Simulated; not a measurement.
# BaGd2MgO5, PBE: a self-consistent calculation at fixed positions

Program: an electronic-structure code (development build), plane waves with its own PAW datasets. The cell is a known structure type with other elements put in, then strained and with its atoms displaced. It was generated, and needn't be a real material.

## Input

Lengths are in Å, energies in eV and positions fractional. Keys for the starting density, mixing and convergence are left out.

```yaml
crystal:
  lattice:
    - [-0.018446, 5.932068, -0.021905]
    - [3.781138, -0.011867, 0.012681]
    - [1.861804, 2.981819, -5.948282]
  atoms:
    - { symbol: Ba, position: [0.014256, 0.994858, 0.974282] }
    - { symbol: Gd, position: [0.710987, 0.210611, 0.580163] }
    - { symbol: Gd, position: [0.289997, 0.788841, 0.403204] }
    - { symbol: Mg, position: [0.507948, 0.554439, 0.974843] }
    - { symbol: O, position: [0.486381, 0.982295, 0.002846] }
    - { symbol: O, position: [0.107285, 0.340973, 0.29854] }
    - { symbol: O, position: [0.598289, 0.365269, 0.301716] }
    - { symbol: O, position: [0.869962, 0.623278, 0.717152] }
    - { symbol: O, position: [0.38392, 0.643501, 0.724343] }
kpoints:
  mp_grid: { grid: [4, 5, 3], shift: [0.0, 0.0, 0.0] }
magnetization:
  spin_polarized: false
scf:
  occupations: { method: fermi_dirac, width: 0.0212 }
  lower_state_search: "off"
hamiltonian:
  pseudopotentials: { kind: paw }
  xc: pbe
basis:
  ecutwfc: 420
```

## Result

- Free energy: -29373.2024 eV per cell, -3263.6892 eV per atom (its zero depends on the PAW datasets)
- Energy extrapolated to zero smearing: -29373.1747 eV per cell
- Valence electrons: 86
- k-points at the start of the run: 31
- Spin: not polarised

Electrons near each atom are the smooth valence density's integral over a sphere (radii in Å: Ba 1.40, Gd 1.40, Mg 1.40, O 0.95). The spheres may overlap, only waves up to 11 Å⁻¹ are summed, and the values aren't ionic charges.

| Atom | Electrons |
|---|---|
| Ba 1 | 7.36 |
| Gd 2 | 15.91 |
| Gd 3 | 15.83 |
| Mg 4 | 10.37 |
| O 5 | 5.79 |
| O 6 | 5.63 |
| O 7 | 5.61 |
| O 8 | 5.65 |
| O 9 | 5.63 |

Long-wave Fourier components of the smooth valence density, as its integral over the cell times exp(-iG·r), in electrons:

| h k l | d, Å | Re | Im |
|---|---|---|---|
| 0 0 1 | 5.944 | -9.71 | 1.52 |
| 1 0 1 | 5.323 | -16.9 | -1.72 |
| 1 0 0 | 5.292 | -15.3 | -0.54 |
| 0 1 0 | 3.610 | -4.51 | 2.79 |
| 0 1 1 | 3.596 | -2.49 | 3.44 |
| 1 0 2 | 3.306 | 10.0 | 0.14 |
| 1 0 -1 | 3.284 | 8.61 | -0.86 |
| 1 -1 0 | 3.197 | -15.4 | 1.90 |
| 1 1 1 | 3.179 | -15.2 | -3.11 |
| 0 0 2 | 2.972 | 7.94 | 6.18 |
| 2 0 1 | 2.966 | 17.7 | 0.91 |
| 1 -1 1 | 2.827 | 21.6 | 3.38 |
| 1 1 0 | 2.805 | 22.7 | -5.04 |
| 1 -1 -1 | 2.805 | 21.9 | 0.49 |

This state isn't known to be the ground state.
